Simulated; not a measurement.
# TiCs2F6GaHGeCa, a composed functional: a self-consistent calculation at fixed positions

Program: an electronic-structure code (development build), plane waves with its own PAW datasets. The cell is a stack of two films. It was generated, and needn't be a real material.

## Input

Lengths are in Å, energies in eV and positions fractional. Keys for the starting density, mixing and convergence are left out.

```yaml
crystal:
  lattice:
    - [6.703509, 0.024991, 0.075057]
    - [-0.01828, -4.929486, 0.121369]
    - [0.088335, -0.195278, 8.004231]
  atoms:
    - { symbol: Ti, position: [0.350857, 0.234122, 0.31964] }
    - { symbol: Cs, position: [0.847761, 0.541255, 0.543165] }
    - { symbol: Cs, position: [0.852204, 0.920202, 0.109975] }
    - { symbol: F, position: [0.566691, 0.438423, 0.225719] }
    - { symbol: F, position: [0.343913, 0.444351, 0.511302] }
    - { symbol: F, position: [0.13508, 0.4343, 0.227976] }
    - { symbol: F, position: [0.126357, 0.018135, 0.415072] }
    - { symbol: F, position: [0.566258, 0.026692, 0.417811] }
    - { symbol: F, position: [0.348191, 0.0275, 0.134498] }
    - { symbol: Ga, position: [0.668648, 0.58086, 0.796657] }
    - { symbol: H, position: [0.670529, 0.940976, 0.796659] }
    - { symbol: Ge, position: [0.342115, 0.432216, 0.791628] }
    - { symbol: Ca, position: [0.999028, 0.011336, 0.789652] }
kpoints:
  mp_grid: { grid: [3, 4, 3], shift: [0.0, 0.0, 0.0] }
magnetization:
  spin_polarized: true
scf:
  occupations: { method: cold, width: 0.0226 }
hamiltonian:
  pseudopotentials: { kind: paw }
  xc:
    exchange: { pbe: { weight: 1.0, kappa: 0.749, mu: 0.1616 } }
    correlation: pbe
basis:
  ecutwfc: 420
```

## Result

- Free energy: -28367.8381 eV per cell, -2182.1414 eV per atom (its zero depends on the PAW datasets)
- Energy extrapolated to zero smearing: -28367.8381 eV per cell
- Valence electrons: 110
- k-points at the start of the run: 19
- Spin: collinear, with every site's spin moment under 0.01 μB

Electrons near each atom are the smooth valence density's integral over a sphere (radii in Å: Ti 1.40, Cs 1.40, F 0.96, Ga 1.40, H 0.66, Ge 1.40, Ca 1.40). The spheres may overlap, only waves up to 11 Å⁻¹ are summed, and the values aren't ionic charges.

| Atom | Electrons |
|---|---|
| Ti 1 | 12.18 |
| Cs 2 | 6.81 |
| Cs 3 | 6.72 |
| F 4 | 6.70 |
| F 5 | 6.71 |
| F 6 | 6.70 |
| F 7 | 6.69 |
| F 8 | 6.69 |
| F 9 | 6.69 |
| Ga 10 | 12.41 |
| H 11 | 0.63 |
| Ge 12 | 12.73 |
| Ca 13 | 8.50 |

Long-wave Fourier components of the smooth valence density, as its integral over the cell times exp(-iG·r), in electrons:

| h k l | d, Å | Re | Im |
|---|---|---|---|
| 0 0 1 | 7.995 | -8.57 | -3.50 |
| 1 0 0 | 6.702 | -13.6 | -12.1 |
| 1 0 1 | 5.194 | -10.1 | 10.2 |
| 1 0 -1 | 5.080 | 15.1 | 2.07 |
| 0 1 0 | 4.925 | -10.5 | -15.0 |
| 0 1 1 | 4.288 | -11.6 | -9.19 |
| 0 1 -1 | 4.104 | 14.6 | 22.3 |
| 0 0 2 | 3.998 | -26.3 | 15.2 |
| 1 -1 0 | 3.984 | 36.8 | -9.24 |
| 1 1 0 | 3.953 | -6.15 | 9.08 |
| 1 1 1 | 3.620 | 9.53 | 12.1 |
| 1 -1 -1 | 3.604 | 11.3 | -12.5 |
| 1 -1 1 | 3.529 | -5.66 | 17.2 |
| 1 1 -1 | 3.472 | 0.93 | -18.5 |

This state isn't known to be the ground state.
